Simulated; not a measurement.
# Pb4Cr2O10, a composed functional: a self-consistent calculation at fixed positions

Program: an electronic-structure code (development build), plane waves with its own PAW datasets. The cell matches entry 8103050 of the Crystallography Open Database, at 0.965 times its volume per atom.

## Input

Lengths are in Å, energies in eV and positions fractional. Keys for the starting density, mixing and convergence are left out.

```yaml
crystal:
  lattice:
    - [6.94749712, 2.81768114, 0.0]
    - [6.94749712, -2.81768114, 0.0]
    - [3.01593404, 0.0, -6.41238718]
  atoms:
    - { symbol: Pb, position: [0.02039, 0.02039, 0.73307] }
    - { symbol: Pb, position: [0.97961, 0.97961, 0.26693] }
    - { symbol: Pb, position: [0.35691, 0.35691, 0.11279] }
    - { symbol: Pb, position: [0.64309, 0.64309, 0.88721] }
    - { symbol: Cr, position: [0.32999, 0.32999, 0.6595] }
    - { symbol: Cr, position: [0.67001, 0.67001, 0.3405] }
    - { symbol: O, position: [0.4074, 0.4074, 0.4072] }
    - { symbol: O, position: [0.5926, 0.5926, 0.5928] }
    - { symbol: O, position: [0.2043, 0.2043, 0.7042] }
    - { symbol: O, position: [0.7957, 0.7957, 0.2958] }
    - { symbol: O, position: [0.5842, 0.1192, 0.7728] }
    - { symbol: O, position: [0.8808, 0.4158, 0.2272] }
    - { symbol: O, position: [0.4158, 0.8808, 0.2272] }
    - { symbol: O, position: [0.1192, 0.5842, 0.7728] }
    - { symbol: O, position: [0.2474, 0.7526, 0.0] }
    - { symbol: O, position: [0.7526, 0.2474, 0.0] }
kpoints:
  mp_grid: { grid: [4, 4, 3], shift: [0.5, 0.5, 0.0] }
magnetization:
  spin_polarized: false
scf:
  occupations: { method: fermi_dirac, width: 0.0453 }
  lower_state_search: "off"
hamiltonian:
  pseudopotentials: { kind: paw }
  xc: { exchange: { rpw86: 0.58, b88: 0.42 }, correlation: pbe }
basis:
  ecutwfc: 420
```

## Result

- Free energy: -60394.8959 eV per cell, -3774.6810 eV per atom (its zero depends on the PAW datasets)
- Energy extrapolated to zero smearing: -60394.8959 eV per cell
- Valence electrons: 144
- k-points at the start of the run: 16
- Spin: not polarised

Electrons near each atom are the smooth valence density's integral over a sphere (radii in Å: Pb 1.40, Cr 1.40, O 0.95). The spheres may overlap, only waves up to 11 Å⁻¹ are summed, and the values aren't ionic charges.

| Atom | Electrons |
|---|---|
| Pb 1 | 11.90 |
| Pb 2 | 11.90 |
| Pb 3 | 11.87 |
| Pb 4 | 11.87 |
| Cr 5 | 17.03 |
| Cr 6 | 17.03 |
| O 7 | 5.70 |
| O 8 | 5.70 |
| O 9 | 5.71 |
| O 10 | 5.71 |
| O 11 | 5.70 |
| O 12 | 5.70 |
| O 13 | 5.70 |
| O 14 | 5.70 |
| O 15 | 5.68 |
| O 16 | 5.68 |

Long-wave Fourier components of the smooth valence density, as its integral over the cell times exp(-iG·r), in electrons:

| h k l | d, Å | Re | Im |
|---|---|---|---|
| 0 0 1 | 6.412 | 3.91 | 0.00 |
| 1 1 0 | 6.287 | 3.92 | 0.00 |
| 1 1 1 | 5.923 | 3.18 | 0.00 |
| 0 1 0 | 5.143 | -10.6 | 0.00 |
| 1 0 0 | 5.143 | -10.6 | 0.00 |
| 1 0 1 | 4.403 | 17.7 | 0.00 |
| 0 1 1 | 4.403 | 17.7 | 0.00 |
| 1 1 -1 | 3.760 | 16.7 | 0.00 |
| 1 0 -1 | 3.709 | -15.2 | 0.00 |
| 0 1 -1 | 3.709 | -15.2 | 0.00 |
| 1 1 2 | 3.528 | 26.2 | 0.00 |
| 2 1 1 | 3.512 | -9.66 | 0.00 |
| 1 2 1 | 3.512 | -9.66 | 0.00 |
| 2 2 1 | 3.465 | 28.0 | 0.00 |

This state isn't known to be the ground state.
